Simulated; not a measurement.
# CoF3, PBE +U with spin-orbit coupling: a self-consistent calculation at fixed positions

Program: an electronic-structure code (development build), plane waves with its own PAW datasets. The cell is a known structure type with other elements put in, at an estimated volume, with no exact symmetry. It was generated, and needn't be a real material.

## Input

Lengths are in Å, energies in eV and positions fractional. Keys for the starting density, mixing and convergence are left out.

```yaml
crystal:
  lattice:
    - [3.83143051, 0.0, 0.0]
    - [0.0, 3.83143051, 0.0]
    - [0.0, 0.0, 3.83143051]
  atoms:
    - { symbol: Co, position: [0.991297636, 0.988382059, 0.011170944] }
    - { symbol: F, position: [0.509480319, 0.994358962, 0.986090832] }
    - { symbol: F, position: [0.985288162, 0.498170147, 0.004091824] }
    - { symbol: F, position: [0.003764851, 0.002489447, 0.499183647] }
kpoints:
  mp_grid: { grid: [5, 5, 5], shift: [0.0, 0.0, 0.0] }
magnetization:
  noncollinear: true
  spin_orbit: true
scf:
  occupations: { method: fermi_dirac, width: 0.0449 }
hamiltonian:
  pseudopotentials: { kind: paw_fr }
  xc: pbe
  hubbard:
    projectors: all-electron-ortho-atomic
    sites: [{ species: Co, l: d, u_eff: 3.26 }]
basis:
  ecutwfc: 420
```

## Result

- Free energy: -7547.8716 eV per cell, -1886.9679 eV per atom (its zero depends on the PAW datasets)
- Energy extrapolated to zero smearing: -7547.8716 eV per cell
- Valence electrons: 38
- k-points at the start of the run: 63
- Spin: spinor wavefunctions, with every site's spin moment under 0.01 μB

Electrons near each atom are the smooth valence density's integral over a sphere (radii in Å: Co 1.39, F 0.96). The spheres may overlap, only waves up to 11 Å⁻¹ are summed, and the values aren't ionic charges.

| Atom | Electrons |
|---|---|
| Co 1 | 17.09 |
| F 2 | 6.69 |
| F 3 | 6.69 |
| F 4 | 6.69 |

Eigenvalues of the Hubbard occupation matrices (spin and orbital together):

- Co 1 3d: 0.26 0.26 0.26 0.26 1.00 1.00 1.00 1.00 1.00 1.00

Long-wave Fourier components of the smooth valence density, as the integral over the cell of the density times exp(-iG·r), in electrons:

| h k l | d, Å | Re | Im |
|---|---|---|---|
| 0 0 1 | 3.831 | 19.4 | -0.61 |
| 0 1 0 | 3.831 | 19.4 | 1.04 |
| 1 0 0 | 3.831 | 19.5 | 1.52 |
| 0 1 1 | 2.709 | 6.43 | 0.79 |
| 0 1 -1 | 2.709 | 6.35 | 1.34 |
| 1 0 1 | 2.709 | 6.46 | 0.11 |
| 1 0 -1 | 2.709 | 6.40 | 2.99 |
| 1 1 0 | 2.709 | 6.40 | 0.90 |
| 1 -1 0 | 2.709 | 6.51 | -0.18 |
| 1 1 1 | 2.212 | -2.85 | 0.14 |
| 1 1 -1 | 2.212 | -2.99 | 2.18 |
| 1 -1 1 | 2.212 | -2.89 | -1.12 |
| 1 -1 -1 | 2.212 | -2.77 | 0.94 |
| 0 0 2 | 1.916 | 20.3 | -0.78 |

A later search on this cell and these settings reached a state 187 meV per atom lower, so the state above isn't the ground state.
